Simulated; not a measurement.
# Bi2Cl3Cu2S2, PBE: a self-consistent calculation at fixed positions

Program: an electronic-structure code (development build), plane waves with its own PAW datasets. The cell is a crystal's, with a point defect. It was generated, and needn't be a real material.

## Input

Lengths are in Å, energies in eV and positions fractional. Keys for the starting density, mixing and convergence are left out.

```yaml
crystal:
  lattice:
    - [4.07123, -0.044496, 0.005589]
    - [2.107287, -6.505624, 0.030276]
    - [-0.012106, 0.036956, -8.631462]
  atoms:
    - { symbol: Bi, position: [0.304761, 0.401703, 0.756769] }
    - { symbol: Bi, position: [0.722665, 0.601858, 0.24923] }
    - { symbol: Cl, position: [0.341504, 0.290037, 0.443404] }
    - { symbol: Cl, position: [0.662715, 0.703691, 0.93807] }
    - { symbol: Cl, position: [0.637938, 0.71013, 0.573893] }
    - { symbol: Cu, position: [0.011296, 0.995801, 0.49591], spin: 1.0 }
    - { symbol: Cu, position: [0.013642, 0.987254, 0.983792], spin: 1.0 }
    - { symbol: S, position: [0.924089, 0.119227, 0.750973] }
    - { symbol: S, position: [0.049157, 0.887525, 0.236547] }
kpoints:
  mp_grid: { grid: [5, 3, 2], shift: [0.5, 0.5, 0.0] }
magnetization:
  spin_polarized: true
scf:
  occupations: { method: gaussian, width: 0.1477 }
hamiltonian:
  pseudopotentials: { kind: paw }
  xc: pbe
basis:
  ecutwfc: 420
```

## Result

- Free energy: -43089.2619 eV per cell, -4787.6958 eV per atom (its zero depends on the PAW datasets)
- Energy extrapolated to zero smearing: -43089.2410 eV per cell
- Valence electrons: 101
- k-points at the start of the run: 16
- Spin: collinear, with every site's spin moment under 0.01 μB

Electrons near each atom are the smooth valence density's integral over a sphere (radii in Å: Bi 1.40, Cl 1.28, Cu 1.40, S 1.32). The spheres may overlap, only waves up to 11 Å⁻¹ are summed, and the values aren't ionic charges.

| Atom | Electrons |
|---|---|
| Bi 1 | 12.57 |
| Bi 2 | 12.57 |
| Cl 3 | 6.15 |
| Cl 4 | 6.18 |
| Cl 5 | 6.15 |
| Cu 6 | 18.29 |
| Cu 7 | 18.46 |
| S 8 | 5.37 |
| S 9 | 5.31 |

Long-wave Fourier components of the smooth valence density, as its integral over the cell times exp(-iG·r), in electrons:

| h k l | d, Å | Re | Im |
|---|---|---|---|
| 0 0 1 | 8.631 | -4.84 | 4.48 |
| 0 1 0 | 6.482 | 17.9 | 7.75 |
| 0 1 -1 | 5.204 | -12.4 | 5.78 |
| 0 1 1 | 5.162 | 14.0 | 6.31 |
| 0 0 2 | 4.316 | 14.1 | 7.13 |
| 1 1 0 | 3.908 | 22.9 | -3.53 |
| 1 0 0 | 3.859 | 25.7 | 2.10 |
| 0 1 -2 | 3.606 | 34.5 | 1.61 |
| 0 1 2 | 3.578 | 42.1 | 6.15 |
| 1 1 -1 | 3.567 | 13.3 | -3.55 |
| 1 1 1 | 3.553 | -8.51 | 0.08 |
| 1 0 1 | 3.523 | 13.6 | 1.42 |
| 1 0 -1 | 3.523 | -8.34 | 4.97 |
| 0 2 0 | 3.241 | 25.6 | 0.92 |

This state isn't known to be the ground state.
